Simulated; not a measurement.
# Zn6P2, r2SCAN: a self-consistent calculation at fixed positions

Program: an electronic-structure code (development build), plane waves with its own PAW datasets. The cell is a known structure type with other elements put in, then strained and with its atoms displaced. It was generated, and needn't be a real material.

## Input

Lengths are in Å, energies in eV and positions fractional. Keys for the starting density, mixing and convergence are left out.

```yaml
crystal:
  lattice:
    - [4.151791, -0.13498, -0.048101]
    - [-2.192792, 3.777802, -0.009101]
    - [-0.084471, -0.067225, 7.368436]
  atoms:
    - { symbol: Zn, position: [0.990326, 0.99438, 0.20835] }
    - { symbol: Zn, position: [0.99875, 0.020899, 0.785232] }
    - { symbol: P, position: [0.352069, 0.678881, 0.305712] }
    - { symbol: P, position: [0.644082, 0.320433, 0.701129] }
    - { symbol: Zn, position: [0.336226, 0.666922, 0.588537] }
    - { symbol: Zn, position: [0.646046, 0.308277, 0.418053] }
    - { symbol: Zn, position: [0.330893, 0.674809, 0.973209] }
    - { symbol: Zn, position: [0.644828, 0.310851, 0.03253] }
kpoints:
  mp_grid: { grid: [5, 5, 3], shift: [0.5, 0.0, 0.5] }
magnetization:
  spin_polarized: false
scf:
  occupations: { method: fermi_dirac, width: 0.0798 }
  lower_state_search: "off"
hamiltonian:
  pseudopotentials: { kind: paw }
  xc: r2scan
basis:
  ecutwfc: 500
```

## Result

- Free energy: -21468.9761 eV per cell, -2683.6220 eV per atom (its zero depends on the PAW datasets)
- Energy extrapolated to zero smearing: -21468.9430 eV per cell
- Valence electrons: 82
- k-points at the start of the run: 38
- Spin: not polarised

Electrons near each atom are the smooth valence density's integral over a sphere (radii in Å: Zn 1.40, P 1.39). The spheres may overlap, only waves up to 11 Å⁻¹ are summed, and the values aren't ionic charges.

| Atom | Electrons |
|---|---|
| Zn 1 | 11.36 |
| Zn 2 | 11.38 |
| P 3 | 5.01 |
| P 4 | 5.03 |
| Zn 5 | 11.71 |
| Zn 6 | 11.70 |
| Zn 7 | 11.48 |
| Zn 8 | 11.51 |

Long-wave Fourier components of the smooth valence density, as its integral over the cell times exp(-iG·r), in electrons:

| h k l | d, Å | Re | Im |
|---|---|---|---|
| 0 0 1 | 7.366 | 5.39 | 0.17 |
| 1 -1 0 | 3.720 | -3.13 | 1.42 |
| 0 1 0 | 3.704 | 0.63 | -1.88 |
| 0 0 2 | 3.683 | 5.83 | -1.50 |
| 1 0 0 | 3.522 | -5.06 | -0.75 |
| 1 -1 -1 | 3.337 | 11.3 | -0.12 |
| 0 1 -1 | 3.335 | 10.1 | 0.93 |
| 1 -1 1 | 3.305 | -4.61 | 0.13 |
| 0 1 1 | 3.284 | -1.87 | -0.62 |
| 1 0 -1 | 3.214 | -3.35 | -0.88 |
| 1 0 1 | 3.142 | 11.3 | 0.43 |
| 0 1 -2 | 2.637 | -28.3 | -0.54 |
| 1 -1 -2 | 2.633 | -29.5 | -0.94 |
| 1 -1 2 | 2.602 | -19.0 | -2.17 |

This state isn't known to be the ground state.
